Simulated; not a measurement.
# CO6Sr2Cu, PBE +U: a self-consistent calculation at fixed positions

Program: an electronic-structure code (development build), plane waves with its own PAW datasets. The cell is a known structure type with other elements put in, at an estimated volume. It was generated, and needn't be a real material.

## Input

Lengths are in Å, energies in eV and positions fractional. Keys for the starting density, mixing and convergence are left out.

```yaml
crystal:
  lattice:
    - [0.0, 5.477566, 0.0]
    - [5.477566, 0.0, 0.0]
    - [2.738783, 2.738783, -3.930228]
  atoms:
    - { symbol: C, position: [0.5, 0.5, 0.0] }
    - { symbol: O, position: [0.257, 0.257, 0.486] }
    - { symbol: O, position: [0.743, 0.743, 0.514] }
    - { symbol: O, position: [0.2238, 0.2934, 0.0] }
    - { symbol: O, position: [0.2934, 0.7762, 0.0] }
    - { symbol: O, position: [0.7762, 0.7066, 0.0] }
    - { symbol: O, position: [0.7066, 0.2238, 0.0] }
    - { symbol: Sr, position: [0.75, 0.25, 0.5] }
    - { symbol: Sr, position: [0.25, 0.75, 0.5] }
    - { symbol: Cu, position: [0.0, 0.0, 0.0] }
kpoints:
  mp_grid: { grid: [4, 4, 5], shift: [0.5, 0.5, 0.5] }
magnetization:
  spin_polarized: true
  magnetic_field: 3.38
scf:
  occupations: { method: gaussian, width: 0.0739 }
hamiltonian:
  pseudopotentials: { kind: paw }
  xc: pbe
  hubbard:
    projectors: all-electron-ortho-atomic
    sites: [{ species: Cu, l: d, u_eff: 5.09 }]
basis:
  ecutwfc: 420
```

## Result

- Free energy: -17360.8457 eV per cell, -1736.0846 eV per atom (its zero depends on the PAW datasets)
- Energy extrapolated to zero smearing: -17360.8365 eV per cell
- Valence electrons: 79
- k-points at the start of the run: 40
- Spin: collinear
- Total spin moment of the cell: about 1.6 μB

Electrons near each atom are the smooth valence density's integral over a sphere (radii in Å: C 1.06, O 0.95, Sr 1.40, Cu 1.40). The spheres may overlap, only waves up to 11 Å⁻¹ are summed, and the values aren't ionic charges. The spin moments are the program's own, from other spheres that don't overlap.

| Atom | Electrons | Spin moment, μB |
|---|---|---|
| C 1 | 3.10 | -0.01 |
| O 2 | 5.50 | 0.22 |
| O 3 | 5.50 | 0.22 |
| O 4 | 5.50 | 0.21 |
| O 5 | 5.50 | 0.21 |
| O 6 | 5.50 | 0.21 |
| O 7 | 5.50 | 0.21 |
| Sr 8 | 8.06 | 0.00 |
| Sr 9 | 8.06 | 0.00 |
| Cu 10 | 19.07 | 0.18 |

Eigenvalues of the Hubbard occupation matrices (spin up; spin down):

- Cu 10 3d: 0.88 0.89 1.00 1.00 1.00; 0.81 0.81 0.99 1.00 1.00

Long-wave Fourier components of the smooth valence density, as its integral over the cell times exp(-iG·r), in electrons:

| h k l | d, Å | Re | Im |
|---|---|---|---|
| 0 1 0 | 4.494 | 12.1 | 0.00 |
| 0 1 1 | 4.494 | 12.1 | 0.00 |
| 1 0 0 | 4.494 | 12.1 | 0.00 |
| 1 0 1 | 4.494 | 12.1 | 0.00 |
| 0 0 1 | 3.930 | 16.4 | 0.00 |
| 1 1 1 | 3.873 | 15.5 | 0.00 |
| 1 -1 0 | 3.873 | 15.5 | 0.00 |
| 1 1 0 | 2.759 | 14.8 | 0.00 |
| 1 1 2 | 2.759 | 14.8 | 0.00 |
| 1 -1 1 | 2.759 | 14.8 | 0.00 |
| 1 -1 -1 | 2.759 | 14.8 | 0.00 |
| 0 2 1 | 2.739 | 17.2 | 0.00 |
| 2 0 1 | 2.739 | 17.2 | 0.00 |
| 0 1 2 | 2.364 | 11.6 | 0.00 |

This state isn't known to be the ground state.
